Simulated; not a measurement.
# Sr2Zn4F6KVCs2, a composed functional: a self-consistent calculation at fixed positions

Program: an electronic-structure code (development build), plane waves with its own PAW datasets. The cell is a stack of two films. It was generated, and needn't be a real material.

## Input

Lengths are in Å, energies in eV and positions fractional. Keys for the starting density, mixing and convergence are left out.

```yaml
crystal:
  lattice:
    - [6.283409, -0.001449, 0.037254]
    - [-0.473684, 6.382677, -0.071905]
    - [0.056435, -0.105302, 9.530644]
  atoms:
    - { symbol: Sr, position: [0.947061, 0.934735, 0.292191] }
    - { symbol: Sr, position: [0.484394, 0.200214, 0.109716] }
    - { symbol: Zn, position: [0.0457, 0.477729, 0.16042] }
    - { symbol: Zn, position: [0.762879, 0.73801, 0.031175] }
    - { symbol: Zn, position: [0.451998, 0.674763, 0.219143] }
    - { symbol: Zn, position: [0.70242, 0.389683, 0.385266] }
    - { symbol: F, position: [0.783801, 0.149705, 0.544328] }
    - { symbol: F, position: [0.594757, 0.907818, 0.765802] }
    - { symbol: F, position: [0.378607, 0.690107, 0.520808] }
    - { symbol: F, position: [0.033128, 0.441829, 0.837637] }
    - { symbol: F, position: [0.803341, 0.733139, 0.547827] }
    - { symbol: F, position: [0.314994, 0.157938, 0.568928] }
    - { symbol: K, position: [0.075463, 0.453345, 0.559092] }
    - { symbol: V, position: [0.564566, 0.960727, 0.542861] }
    - { symbol: Cs, position: [0.085806, 0.936562, 0.813704] }
    - { symbol: Cs, position: [0.585803, 0.447766, 0.803164] }
kpoints:
  mp_grid: { grid: [3, 3, 2], shift: [0.5, 0.0, 0.0] }
magnetization:
  spin_polarized: true
scf:
  occupations: { method: fermi_dirac }
hamiltonian:
  pseudopotentials: { kind: paw }
  xc: { exchange: { pbe: 0.3, rpw86: 0.7 }, correlation: lda }
basis:
  ecutwfc: 420
```

## Result

- Free energy: -41731.6999 eV per cell, -2608.2312 eV per atom (its zero depends on the PAW datasets)
- Energy extrapolated to zero smearing: -41731.5763 eV per cell
- Valence electrons: 150
- k-points at the start of the run: 10
- Spin: collinear
- Total spin moment of the cell: about 2.6 μB

Electrons near each atom are the smooth valence density's integral over a sphere (radii in Å: Sr 1.40, Zn 1.40, F 0.96, K 1.40, V 1.40, Cs 1.40). The spheres may overlap, only waves up to 11 Å⁻¹ are summed, and the values aren't ionic charges. The spin moments are the program's own, from other spheres that don't overlap.

| Atom | Electrons | Spin moment, μB |
|---|---|---|
| Sr 1 | 8.00 | 0.01 |
| Sr 2 | 8.02 | 0.00 |
| Zn 3 | 11.02 | 0.01 |
| Zn 4 | 11.16 | -0.01 |
| Zn 5 | 11.08 | 0.00 |
| Zn 6 | 11.04 | 0.00 |
| F 7 | 6.81 | 0.03 |
| F 8 | 6.68 | 0.01 |
| F 9 | 6.71 | 0.02 |
| F 10 | 6.66 | 0.00 |
| F 11 | 6.70 | 0.01 |
| F 12 | 6.69 | 0.01 |
| K 13 | 7.93 | 0.00 |
| V 14 | 12.53 | 1.65 |
| Cs 15 | 6.69 | 0.00 |
| Cs 16 | 6.70 | 0.00 |

Long-wave Fourier components of the smooth valence density, as its integral over the cell times exp(-iG·r), in electrons:

| h k l | d, Å | Re | Im |
|---|---|---|---|
| 0 0 1 | 9.528 | -20.3 | -3.80 |
| 0 1 0 | 6.381 | -7.96 | 12.0 |
| 1 0 0 | 6.266 | -9.20 | 22.2 |
| 0 1 -1 | 5.357 | -14.4 | -6.62 |
| 1 0 1 | 5.260 | 12.0 | -3.96 |
| 0 1 1 | 5.249 | -8.17 | 20.3 |
| 1 0 -1 | 5.211 | 7.95 | -4.48 |
| 0 0 2 | 4.764 | 9.69 | -19.5 |
| 1 -1 0 | 4.646 | -7.81 | 11.1 |
| 1 1 0 | 4.314 | -22.5 | -0.37 |
| 1 -1 1 | 4.215 | 12.6 | -10.5 |
| 1 -1 -1 | 4.138 | 15.5 | -6.35 |
| 1 1 -1 | 3.942 | -7.04 | 17.3 |
| 1 1 1 | 3.919 | -8.02 | -11.8 |

This state isn't known to be the ground state.
